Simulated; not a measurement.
# Dy2Ag4In2, r2SCAN: a self-consistent calculation at fixed positions

Program: an electronic-structure code (development build), plane waves with its own PAW datasets. The cell is a known structure type with other elements put in, at an estimated volume. It was generated, and needn't be a real material.

## Input

Lengths are in Å, energies in eV and positions fractional. Keys for the starting density, mixing and convergence are left out.

```yaml
crystal:
  lattice:
    - [0.0, 3.44563314, 3.44563314]
    - [6.89126628, 0.0, 6.89126628]
    - [3.44563314, 3.44563314, 0.0]
  atoms:
    - { symbol: Dy, position: [0.5, 0.25, 0.5], spin: 5.0 }
    - { symbol: Dy, position: [0.5, 0.75, 0.5], spin: -5.0 }
    - { symbol: Ag, position: [0.25, 0.125, 0.25], spin: 0.0 }
    - { symbol: Ag, position: [0.25, 0.625, 0.25], spin: 0.0 }
    - { symbol: Ag, position: [0.75, 0.375, 0.75], spin: 0.0 }
    - { symbol: Ag, position: [0.75, 0.875, 0.75], spin: 0.0 }
    - { symbol: In, position: [0.0, 0.0, 0.0], spin: 0.0 }
    - { symbol: In, position: [0.0, 0.5, 0.0], spin: 0.0 }
kpoints:
  mp_grid: { grid: [5, 3, 5], shift: [0.0, 0.5, 0.0] }
magnetization:
  spin_polarized: true
scf:
  occupations: { method: fermi_dirac }
hamiltonian:
  pseudopotentials: { kind: paw }
  xc: r2scan
basis:
  ecutwfc: 500
```

## Result

- Free energy: -62878.9165 eV per cell, -7859.8646 eV per atom (its zero depends on the PAW datasets)
- Energy extrapolated to zero smearing: -62878.8140 eV per cell
- Valence electrons: 142
- k-points at the start of the run: 24
- Spin: collinear
- Total spin moment of the cell: about 0.0 μB

Electrons near each atom are the smooth valence density's integral over a sphere (radii in Å: Dy 1.40, Ag 1.40, In 1.40). The spheres may overlap, only waves up to 11 Å⁻¹ are summed, and the values aren't ionic charges. The spin moments are the program's own, from other spheres that don't overlap.

| Atom | Electrons | Spin moment, μB |
|---|---|---|
| Dy 1 | 17.82 | 4.78 |
| Dy 2 | 17.82 | -4.78 |
| Ag 3 | 18.17 | 0.00 |
| Ag 4 | 18.17 | 0.00 |
| Ag 5 | 18.17 | 0.00 |
| Ag 6 | 18.17 | 0.00 |
| In 7 | 11.52 | 0.00 |
| In 8 | 11.52 | 0.00 |

Long-wave Fourier components of the smooth valence density, as its integral over the cell times exp(-iG·r), in electrons:

| h k l | d, Å | Re | Im |
|---|---|---|---|
| 0 2 0 | 3.979 | -11.1 | 0.00 |
| 1 0 0 | 3.979 | -11.1 | 0.00 |
| 1 2 1 | 3.979 | -11.1 | 0.00 |
| 0 0 1 | 3.979 | -11.1 | 0.00 |
| 0 2 1 | 3.446 | -11.0 | 0.00 |
| 1 0 1 | 3.446 | -11.0 | 0.00 |
| 1 2 0 | 3.446 | -11.0 | 0.00 |
| 1 2 2 | 2.436 | 75.5 | 0.00 |
| 1 4 1 | 2.436 | 75.5 | 0.00 |
| 1 -2 0 | 2.436 | 75.5 | 0.00 |
| 2 2 1 | 2.436 | 75.5 | 0.00 |
| 0 2 -1 | 2.436 | 75.5 | 0.00 |
| 1 0 -1 | 2.436 | 75.5 | 0.00 |
| 2 4 1 | 2.078 | -8.07 | 0.00 |

This state isn't known to be the ground state. An open f shell has many self-consistent states, and a run often ends in a higher one.
